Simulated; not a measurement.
# ONC3H9, r2SCAN: a self-consistent calculation at fixed positions

Program: an electronic-structure code (development build), plane waves with its own PAW datasets. The system is an isolated atom, molecule or cluster in a periodic box.

## Input

Lengths are in Å, energies in eV and positions fractional. Keys for the starting density, mixing and convergence are left out.

```yaml
crystal:
  lattice:
    - [11.216088, 0.0, 0.0]
    - [0.0, 11.610386, 0.0]
    - [0.0, 0.0, 12.975162]
  atoms:
    - { symbol: O, position: [0.487846632, 0.59255408, 0.43350765] }
    - { symbol: "N", position: [0.448588791, 0.487945163, 0.396762011] }
    - { symbol: C, position: [0.568351056, 0.571532254, 0.508816048] }
    - { symbol: C, position: [0.512852378, 0.523741977, 0.609395984] }
    - { symbol: C, position: [0.496218951, 0.400718221, 0.606208988] }
    - { symbol: H, position: [0.442044623, 0.505787737, 0.319807802] }
    - { symbol: H, position: [0.369964847, 0.471860547, 0.428523075] }
    - { symbol: H, position: [0.630035153, 0.500609862, 0.490192358] }
    - { symbol: H, position: [0.619276233, 0.642599453, 0.530995134] }
    - { symbol: H, position: [0.560761811, 0.548356999, 0.674439639] }
    - { symbol: H, position: [0.423843713, 0.564979929, 0.617591547] }
    - { symbol: H, position: [0.482013131, 0.371339605, 0.680192198] }
    - { symbol: H, position: [0.57533368, 0.357400547, 0.577166685] }
    - { symbol: H, position: [0.41354572, 0.38035889, 0.562794047] }
kpoints:
  mp_grid: { grid: [1, 1, 1], shift: [0.0, 0.0, 0.0] }
magnetization:
  spin_polarized: false
scf:
  occupations: { method: fermi_dirac }
  lower_state_search: "off"
hamiltonian:
  pseudopotentials: { kind: paw }
  xc: r2scan
basis:
  ecutwfc: 500
```

## Result

- Free energy: -1850.5817 eV per cell, -132.1844 eV per atom (its zero depends on the PAW datasets)
- Energy extrapolated to zero smearing: -1850.5817 eV per cell
- Valence electrons: 32
- k-points at the start of the run: 1
- Spin: not polarised

Electrons near each atom are the smooth valence density's integral over a sphere (radii in Å: O 0.95, N 1.02, C 1.06, H 0.66). The spheres may overlap, only waves up to 11 Å⁻¹ are summed, and the values aren't ionic charges.

| Atom | Electrons |
|---|---|
| O 1 | 6.09 |
| N 2 | 5.62 |
| C 3 | 5.02 |
| C 4 | 4.83 |
| C 5 | 4.83 |
| H 6 | 0.96 |
| H 7 | 1.03 |
| H 8 | 0.89 |
| H 9 | 0.95 |
| H 10 | 0.95 |
| H 11 | 0.87 |
| H 12 | 0.97 |
| H 13 | 0.89 |
| H 14 | 0.86 |

Long-wave Fourier components of the smooth valence density, as its integral over the cell times exp(-iG·r), in electrons:

| h k l | d, Å | Re | Im |
|---|---|---|---|
| 0 0 1 | 12.975 | -25.8 | 1.77 |
| 0 1 0 | 11.610 | -27.4 | 2.05 |
| 1 0 0 | 11.216 | -29.0 | -0.05 |
| 0 1 1 | 8.652 | 24.6 | -3.37 |
| 0 1 -1 | 8.652 | 19.5 | -1.47 |
| 1 0 1 | 8.485 | 21.5 | -2.14 |
| 1 0 -1 | 8.485 | 25.2 | 1.29 |
| 1 1 0 | 8.067 | 23.7 | -1.51 |
| 1 -1 0 | 8.067 | 26.1 | 2.11 |
| 1 1 1 | 6.851 | -19.6 | 3.08 |
| 1 1 -1 | 6.851 | -18.1 | 1.55 |
| 1 -1 1 | 6.851 | -16.8 | -0.83 |
| 1 -1 -1 | 6.851 | -25.2 | -3.20 |
| 0 0 2 | 6.488 | 11.9 | -1.27 |

This state isn't known to be the ground state.
